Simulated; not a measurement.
# Pt6B2Pr2, r2SCAN: a self-consistent calculation at fixed positions

Program: an electronic-structure code (development build), plane waves with its own PAW datasets. The cell is strained, with displaced atoms. It was generated, and needn't be a real material.

## Input

Lengths are in Å, energies in eV and positions fractional. Keys for the starting density, mixing and convergence are left out.

```yaml
crystal:
  lattice:
    - [3.994226, 0.005894, -4.962891]
    - [0.008787, 4.026458, 0.002283]
    - [3.977922, 0.011679, 4.950022]
  atoms:
    - { symbol: Pt, position: [0.276516, 0.553854, 0.766688] }
    - { symbol: Pt, position: [0.73437, 0.506008, 0.255659] }
    - { symbol: Pt, position: [0.001484, 0.966968, 0.516408] }
    - { symbol: Pt, position: [0.524445, 0.995543, 0.020082] }
    - { symbol: B, position: [0.427557, 0.451153, 0.067541] }
    - { symbol: B, position: [0.910825, 0.4839, 0.582917] }
    - { symbol: Pr, position: [0.005966, 0.982253, 0.009104] }
    - { symbol: Pr, position: [0.493048, 0.998515, 0.485199] }
    - { symbol: Pt, position: [0.185165, 0.499062, 0.316493] }
    - { symbol: Pt, position: [0.695929, 0.462862, 0.807032] }
kpoints:
  mp_grid: { grid: [3, 5, 3], shift: [0.5, 0.5, 0.5] }
magnetization:
  spin_polarized: false
scf:
  occupations: { method: fermi_dirac }
  lower_state_search: standard
hamiltonian:
  pseudopotentials: { kind: paw }
  xc: r2scan
basis:
  ecutwfc: 500
```

## Result

- Free energy: -89436.7102 eV per cell, -8943.6710 eV per atom (its zero depends on the PAW datasets)
- Energy extrapolated to zero smearing: -89436.3913 eV per cell
- Valence electrons: 140
- k-points at the start of the run: 23
- Spin: not polarised

Electrons near each atom are the smooth valence density's integral over a sphere (radii in Å: Pt 1.40, B 1.15, Pr 1.40). The spheres may overlap, only waves up to 11 Å⁻¹ are summed, and the values aren't ionic charges.

| Atom | Electrons |
|---|---|
| Pt 1 | 17.33 |
| Pt 2 | 17.36 |
| Pt 3 | 17.26 |
| Pt 4 | 17.41 |
| B 5 | 3.41 |
| B 6 | 3.06 |
| Pr 7 | 10.49 |
| Pr 8 | 10.51 |
| Pt 9 | 17.25 |
| Pt 10 | 17.31 |

Long-wave Fourier components of the smooth valence density, as its integral over the cell times exp(-iG·r), in electrons:

| h k l | d, Å | Re | Im |
|---|---|---|---|
| 1 0 0 | 6.222 | -3.13 | 2.19 |
| 0 0 1 | 6.202 | 0.31 | -1.43 |
| 1 0 -1 | 4.956 | -21.6 | 14.3 |
| 0 1 0 | 4.026 | -14.2 | 5.09 |
| 1 0 1 | 3.986 | -15.1 | 3.03 |
| 1 1 0 | 3.385 | 8.03 | 3.62 |
| 0 1 1 | 3.384 | -1.08 | -3.02 |
| 1 -1 0 | 3.376 | -3.87 | -3.04 |
| 0 1 -1 | 3.371 | 1.44 | -1.66 |
| 1 -1 -1 | 3.127 | -4.78 | -5.23 |
| 1 1 -1 | 3.123 | -2.20 | -20.8 |
| 2 0 0 | 3.111 | -3.20 | -14.8 |
| 0 0 2 | 3.101 | -3.36 | 11.8 |
| 2 0 -1 | 3.056 | 6.30 | -0.99 |

This state isn't known to be the ground state.
